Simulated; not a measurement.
# O2Sm2Te, PBE: a self-consistent calculation at fixed positions

Program: an electronic-structure code (development build), plane waves with its own PAW datasets. The cell is disordered. It was generated, and needn't be a real material.

## Input

Lengths are in Å, energies in eV and positions fractional. Keys for the starting density, mixing and convergence are left out.

```yaml
crystal:
  lattice:
    - [5.165065, -0.349651, 0.05944]
    - [0.924662, 4.955529, -0.26992]
    - [-0.062441, -0.174978, 3.986109]
  atoms:
    - { symbol: O, position: [0.791553, 0.312393, 0.755456] }
    - { symbol: O, position: [0.136079, 0.236181, 0.78814] }
    - { symbol: Sm, position: [0.818178, 0.742105, 0.465539] }
    - { symbol: Sm, position: [0.314683, 0.762362, 0.966638] }
    - { symbol: Te, position: [0.570171, 0.251016, 0.21179] }
kpoints:
  mp_grid: { grid: [4, 4, 5], shift: [0.0, 0.0, 0.5] }
magnetization:
  spin_polarized: false
scf:
  occupations: { method: fermi_dirac }
  lower_state_search: "off"
hamiltonian:
  pseudopotentials: { kind: paw }
  xc: pbe
basis:
  ecutwfc: 420
```

## Result

- Free energy: -24592.3081 eV per cell, -4918.4616 eV per atom (its zero depends on the PAW datasets)
- Energy extrapolated to zero smearing: -24591.5816 eV per cell
- Valence electrons: 60
- k-points at the start of the run: 42
- Spin: not polarised

Electrons near each atom are the smooth valence density's integral over a sphere (radii in Å: O 0.95, Sm 1.40, Te 1.40). The spheres may overlap, only waves up to 11 Å⁻¹ are summed, and the values aren't ionic charges.

| Atom | Electrons |
|---|---|
| O 1 | 5.48 |
| O 2 | 5.38 |
| Sm 3 | 13.82 |
| Sm 4 | 13.81 |
| Te 5 | 14.17 |

Long-wave Fourier components of the smooth valence density, as its integral over the cell times exp(-iG·r), in electrons:

| h k l | d, Å | Re | Im |
|---|---|---|---|
| 1 0 0 | 5.142 | -6.61 | 6.52 |
| 0 1 0 | 4.989 | -1.28 | 1.43 |
| 0 0 1 | 3.970 | 4.12 | -1.36 |
| 1 1 0 | 3.809 | 4.74 | 2.38 |
| 1 -1 0 | 3.389 | -5.60 | -8.40 |
| 0 1 -1 | 3.270 | 2.15 | -2.55 |
| 1 0 1 | 3.159 | -1.94 | -4.76 |
| 1 0 -1 | 3.127 | -15.0 | -26.8 |
| 0 1 1 | 2.966 | 0.40 | -4.37 |
| 1 1 -1 | 2.848 | 0.05 | -5.40 |
| 1 -1 1 | 2.679 | -24.4 | 4.30 |
| 1 1 1 | 2.659 | 27.8 | -5.33 |
| 2 0 0 | 2.571 | -8.83 | 2.66 |
| 0 2 0 | 2.495 | -28.2 | 2.49 |

This state isn't known to be the ground state.
